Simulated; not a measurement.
# Si2Cu4Se8Cd2, r2SCAN: a self-consistent calculation at fixed positions

Program: an electronic-structure code (development build), plane waves with its own PAW datasets. The cell is a known structure type with other elements put in, then strained and with its atoms displaced. It was generated, and needn't be a real material.

## Input

Lengths are in Å, energies in eV and positions fractional. Keys for the starting density, mixing and convergence are left out.

```yaml
crystal:
  lattice:
    - [8.033272, -0.017975, 0.047253]
    - [-0.015326, 6.70324, 0.001398]
    - [0.038859, 0.001349, 6.473923]
  atoms:
    - { symbol: Si, position: [0.992998, 0.696597, 0.378216] }
    - { symbol: Si, position: [0.469863, 0.373706, 0.887374] }
    - { symbol: Cu, position: [0.233473, 0.149983, 0.384771] }
    - { symbol: Cu, position: [0.223229, 0.813006, 0.870322] }
    - { symbol: Cu, position: [0.780405, 0.178706, 0.387626] }
    - { symbol: Cu, position: [0.752356, 0.802648, 0.869756] }
    - { symbol: Se, position: [0.970462, 0.69837, 0.992147] }
    - { symbol: Se, position: [0.459572, 0.368058, 0.511882] }
    - { symbol: Se, position: [0.24002, 0.173538, 0.984846] }
    - { symbol: Se, position: [0.262154, 0.809941, 0.474273] }
    - { symbol: Se, position: [0.747944, 0.147861, 0.006582] }
    - { symbol: Se, position: [0.765015, 0.85145, 0.527118] }
    - { symbol: Se, position: [0.044627, 0.318834, 0.507865] }
    - { symbol: Se, position: [0.506652, 0.685974, 0.002166] }
    - { symbol: Cd, position: [0.006453, 0.325788, 0.882999] }
    - { symbol: Cd, position: [0.501246, 0.662731, 0.346791] }
kpoints:
  mp_grid: { grid: [3, 3, 3], shift: [0.0, 0.5, 0.5] }
magnetization:
  spin_polarized: false
scf:
  occupations: { method: fermi_dirac }
  lower_state_search: "off"
hamiltonian:
  pseudopotentials: { kind: paw }
  xc: r2scan
basis:
  ecutwfc: 500
```

## Result

- Free energy: -88165.0940 eV per cell, -5510.3184 eV per atom (its zero depends on the PAW datasets)
- Energy extrapolated to zero smearing: -88165.0869 eV per cell
- Valence electrons: 252
- k-points at the start of the run: 14
- Spin: not polarised

Electrons near each atom are the smooth valence density's integral over a sphere (radii in Å: Si 1.40, Cu 1.40, Se 1.40, Cd 1.40). The spheres may overlap, only waves up to 11 Å⁻¹ are summed, and the values aren't ionic charges.

| Atom | Electrons |
|---|---|
| Si 1 | 3.18 |
| Si 2 | 3.25 |
| Cu 3 | 18.97 |
| Cu 4 | 18.53 |
| Cu 5 | 18.43 |
| Cu 6 | 19.27 |
| Se 7 | 15.46 |
| Se 8 | 15.30 |
| Se 9 | 15.37 |
| Se 10 | 15.34 |
| Se 11 | 15.07 |
| Se 12 | 15.28 |
| Se 13 | 15.47 |
| Se 14 | 15.53 |
| Cd 15 | 19.15 |
| Cd 16 | 19.31 |

Long-wave Fourier components of the smooth valence density, as the integral over the cell of the density times exp(-iG·r), in electrons:

| h k l | d, Å | Re | Im |
|---|---|---|---|
| 1 0 0 | 8.033 | 9.42 | -5.56 |
| 0 1 0 | 6.703 | 13.2 | 6.61 |
| 0 0 1 | 6.474 | 0.99 | 3.02 |
| 1 -1 0 | 5.158 | 19.5 | 34.6 |
| 1 1 0 | 5.135 | 2.10 | -25.1 |
| 1 0 1 | 5.070 | 15.5 | 31.8 |
| 1 0 -1 | 5.011 | 19.4 | -12.5 |
| 0 1 1 | 4.658 | -15.5 | 21.8 |
| 0 1 -1 | 4.655 | 16.6 | 24.5 |
| 1 -1 1 | 4.048 | -5.99 | -11.2 |
| 1 1 1 | 4.039 | -23.8 | -18.2 |
| 1 -1 -1 | 4.020 | -14.4 | -3.97 |
| 2 0 0 | 4.016 | -31.8 | 2.47 |
| 1 1 -1 | 4.008 | -3.71 | 17.4 |

This state isn't known to be the ground state.
